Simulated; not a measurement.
# W2Cd2K2, a composed functional: a self-consistent calculation at fixed positions

Program: an electronic-structure code (development build), plane waves with its own PAW datasets. The cell is a known structure type with other elements put in, then strained and with its atoms displaced. It was generated, and needn't be a real material.

## Input

Lengths are in Å, energies in eV and positions fractional. Keys for the starting density, mixing and convergence are left out.

```yaml
crystal:
  lattice:
    - [2.2431, 3.811283, -0.029353]
    - [-2.218622, 3.797151, -0.066628]
    - [0.082525, -0.122685, 9.584929]
  atoms:
    - { symbol: W, position: [0.322591, 0.399607, 0.241815] }
    - { symbol: W, position: [0.743014, 0.611115, 0.749795] }
    - { symbol: Cd, position: [0.339259, 0.290277, 0.740107] }
    - { symbol: Cd, position: [0.678222, 0.659768, 0.238726] }
    - { symbol: K, position: [0.002158, 0.97805, 0.002471] }
    - { symbol: K, position: [0.011854, 0.016068, 0.510968] }
kpoints:
  mp_grid: { grid: [5, 5, 2], shift: [0.5, 0.5, 0.5] }
magnetization:
  spin_polarized: false
scf:
  occupations: { method: fermi_dirac, width: 0.0565 }
  lower_state_search: "off"
hamiltonian:
  pseudopotentials: { kind: paw }
  xc: { exchange: r2scan, correlation: pbe }
basis:
  ecutwfc: 500
```

## Result

- Free energy: -40396.5167 eV per cell, -6732.7528 eV per atom (its zero depends on the PAW datasets)
- Energy extrapolated to zero smearing: -40396.4835 eV per cell
- Valence electrons: 86
- k-points at the start of the run: 25
- Spin: not polarised

Electrons near each atom are the smooth valence density's integral over a sphere (radii in Å: W 1.40, Cd 1.40, K 1.40). The spheres may overlap, only waves up to 11 Å⁻¹ are summed, and the values aren't ionic charges.

| Atom | Electrons |
|---|---|
| W 1 | 12.33 |
| W 2 | 12.35 |
| Cd 3 | 19.25 |
| Cd 4 | 19.24 |
| K 5 | 7.91 |
| K 6 | 7.91 |

Long-wave Fourier components of the smooth valence density, as its integral over the cell times exp(-iG·r), in electrons:

| h k l | d, Å | Re | Im |
|---|---|---|---|
| 0 0 1 | 9.582 | 0.84 | 0.47 |
| 0 0 2 | 4.791 | -40.9 | -6.76 |
| 1 0 0 | 3.860 | -7.21 | 1.20 |
| 0 1 0 | 3.837 | -14.7 | -1.17 |
| 1 1 0 | 3.803 | -13.9 | -0.47 |
| 0 1 -1 | 3.596 | -17.1 | -2.10 |
| 1 0 1 | 3.582 | 9.44 | 4.02 |
| 1 0 -1 | 3.578 | -9.72 | -0.69 |
| 1 1 -1 | 3.566 | 8.04 | 6.58 |
| 0 1 1 | 3.529 | 15.6 | 7.78 |
| 1 1 1 | 3.504 | -7.94 | -5.29 |
| 0 0 3 | 3.194 | -1.39 | 0.68 |
| 0 1 -2 | 3.036 | 32.6 | 0.21 |
| 1 1 -2 | 3.016 | 31.6 | -1.43 |

This state isn't known to be the ground state.
